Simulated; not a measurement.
# BaCoO3, a composed functional: a self-consistent calculation at fixed positions

Program: an electronic-structure code (development build), plane waves with its own PAW datasets. The cell is a known structure type with other elements put in, at an estimated volume. It was generated, and needn't be a real material.

## Input

Lengths are in Å, energies in eV and positions fractional. Keys for the starting density, mixing and convergence are left out.

```yaml
crystal:
  lattice:
    - [3.998192, 0.0, 0.0]
    - [0.010325, 3.998182, 0.0]
    - [0.010325, 0.010305, 3.998162]
  atoms:
    - { symbol: Ba, position: [0.0, 0.0, 0.0] }
    - { symbol: Co, position: [0.486, 0.486, 0.486], spin: 3.0 }
    - { symbol: O, position: [0.5084, 0.5084, 0.0185] }
    - { symbol: O, position: [0.0185, 0.5084, 0.5084] }
    - { symbol: O, position: [0.5084, 0.0185, 0.5084] }
kpoints:
  mp_grid: { grid: [3, 3, 3], shift: [0, 0, 0] }
magnetization:
  spin_polarized: true
scf:
  occupations: { method: cold, width: 0.0103 }
hamiltonian:
  pseudopotentials: { kind: paw }
  xc:
    exchange: pbe
    correlation: pbe
    exx: { coeff: 0.253, omega: 0.264 }
basis:
  ecutwfc: 420
```

## Result

The hybrid ran on the mesh above. Its free energy and density were then corrected to a 5×5×5 mesh, by adding the change that a PBE run showed between the two meshes.

- Free energy: -12780.6126 eV per cell, -2556.1225 eV per atom (its zero depends on the PAW datasets)
- Valence electrons: 45
- k-points at the start of the run: 6
- Spin: collinear
- Total spin moment of the cell: about 2.6 μB

Electrons near each atom are the smooth valence density's integral over a sphere (radii in Å: Ba 1.40, Co 1.39, O 0.95). The spheres may overlap, only waves up to 11 Å⁻¹ are summed, and the values aren't ionic charges. The spin moments are the program's own, from other spheres that don't overlap.

| Atom | Electrons | Spin moment, μB |
|---|---|---|
| Ba 1 | 7.40 | 0.01 |
| Co 2 | 16.99 | 2.58 |
| O 3 | 5.64 | 0.04 |
| O 4 | 5.64 | 0.04 |
| O 5 | 5.64 | 0.04 |

Long-wave Fourier components of the smooth valence density, as the integral over the cell of the density times exp(-iG·r), in electrons:

| h k l | d, Å | Re | Im |
|---|---|---|---|
| 1 0 0 | 3.998 | -13.6 | -1.29 |
| 0 0 1 | 3.998 | -13.6 | -1.29 |
| 0 1 0 | 3.998 | -13.6 | -1.29 |
| 1 0 1 | 2.831 | 10.5 | 3.13 |
| 1 1 0 | 2.831 | 10.5 | 3.13 |
| 0 1 1 | 2.831 | 10.5 | 3.13 |
| 1 0 -1 | 2.824 | 10.6 | 0.00 |
| 0 1 -1 | 2.824 | 10.6 | 0.00 |
| 1 -1 0 | 2.824 | 10.6 | 0.00 |
| 1 1 1 | 2.314 | 2.18 | -5.20 |
| 1 1 -1 | 2.306 | 2.00 | -1.74 |
| 1 -1 1 | 2.306 | 2.00 | -1.74 |
| 1 -1 -1 | 2.306 | 2.00 | 1.74 |
| 2 0 0 | 1.999 | 19.1 | 0.32 |

This state isn't known to be the ground state. The atoms' spin moments are those before the correction to the finer mesh. A hybrid can settle in a wrong state on a partly filled d or f shell, so these values are doubtful.
